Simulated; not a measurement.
# C3NPH8, LDA: a self-consistent calculation at fixed positions

Program: an electronic-structure code (development build), plane waves with its own PAW datasets. The system is an isolated atom, molecule or cluster in a periodic box.

## Input

Lengths are in Å, energies in eV and positions fractional. Keys for the starting density, mixing and convergence are left out.

```yaml
crystal:
  lattice:
    - [11.564396, 0.0, 0.0]
    - [0.0, 11.795396, 0.0]
    - [0.0, 0.0, 12.51284]
  atoms:
    - { symbol: C, position: [0.554261598, 0.485149166, 0.381101359] }
    - { symbol: "N", position: [0.484819664, 0.526995152, 0.477019905] }
    - { symbol: C, position: [0.51208417, 0.454991557, 0.56589244] }
    - { symbol: C, position: [0.426117573, 0.402486479, 0.612048947] }
    - { symbol: P, position: [0.551697961, 0.654917704, 0.514331618] }
    - { symbol: H, position: [0.550318342, 0.53512566, 0.317731922] }
    - { symbol: H, position: [0.520081253, 0.404767832, 0.362447104] }
    - { symbol: H, position: [0.656209581, 0.473189443, 0.408871798] }
    - { symbol: H, position: [0.591868844, 0.426487715, 0.585285086] }
    - { symbol: H, position: [0.343790419, 0.405786198, 0.603050611] }
    - { symbol: H, position: [0.436645623, 0.337057668, 0.682268078] }
    - { symbol: H, position: [0.491456639, 0.662942332, 0.612428514] }
    - { symbol: H, position: [0.651658326, 0.604950923, 0.550043072] }
kpoints:
  mp_grid: { grid: [1, 1, 1], shift: [0.0, 0.0, 0.0] }
magnetization:
  spin_polarized: false
scf:
  occupations: { method: fixed }
  lower_state_search: "off"
hamiltonian:
  pseudopotentials: { kind: paw }
  xc: lda
basis:
  ecutwfc: 420
```

## Result

- Free energy: -1950.8692 eV per cell, -150.0669 eV per atom (its zero depends on the PAW datasets)
- Valence electrons: 30
- k-points at the start of the run: 1
- Spin: not polarised

Electrons near each atom are the smooth valence density's integral over a sphere (radii in Å: C 1.06, N 1.02, P 1.39, H 0.66). The spheres may overlap, only waves up to 11 Å⁻¹ are summed, and the values aren't ionic charges.

| Atom | Electrons |
|---|---|
| C 1 | 4.61 |
| N 2 | 5.33 |
| C 3 | 4.88 |
| C 4 | 4.69 |
| P 5 | 5.36 |
| H 6 | 1.00 |
| H 7 | 0.91 |
| H 8 | 0.71 |
| H 9 | 0.96 |
| H 10 | 1.04 |
| H 11 | 0.76 |
| H 12 | 0.73 |
| H 13 | 0.77 |

Long-wave Fourier components of the smooth valence density, as its integral over the cell times exp(-iG·r), in electrons:

| h k l | d, Å | Re | Im |
|---|---|---|---|
| 0 0 1 | 12.513 | -24.4 | 1.88 |
| 0 1 0 | 11.795 | -24.3 | 0.22 |
| 1 0 0 | 11.564 | -26.4 | 2.11 |
| 0 1 1 | 8.583 | 21.4 | -1.71 |
| 0 1 -1 | 8.583 | 18.1 | -0.81 |
| 1 0 1 | 8.493 | 24.2 | -3.43 |
| 1 0 -1 | 8.493 | 18.8 | -0.53 |
| 1 1 0 | 8.258 | 18.7 | -2.03 |
| 1 -1 0 | 8.258 | 24.0 | -1.43 |
| 1 1 1 | 6.892 | -19.0 | 1.56 |
| 1 1 -1 | 6.892 | -11.6 | 3.75 |
| 1 -1 1 | 6.892 | -20.5 | 1.85 |
| 1 -1 -1 | 6.892 | -18.7 | -1.27 |
| 0 0 2 | 6.256 | 12.1 | -3.21 |

This state isn't known to be the ground state.
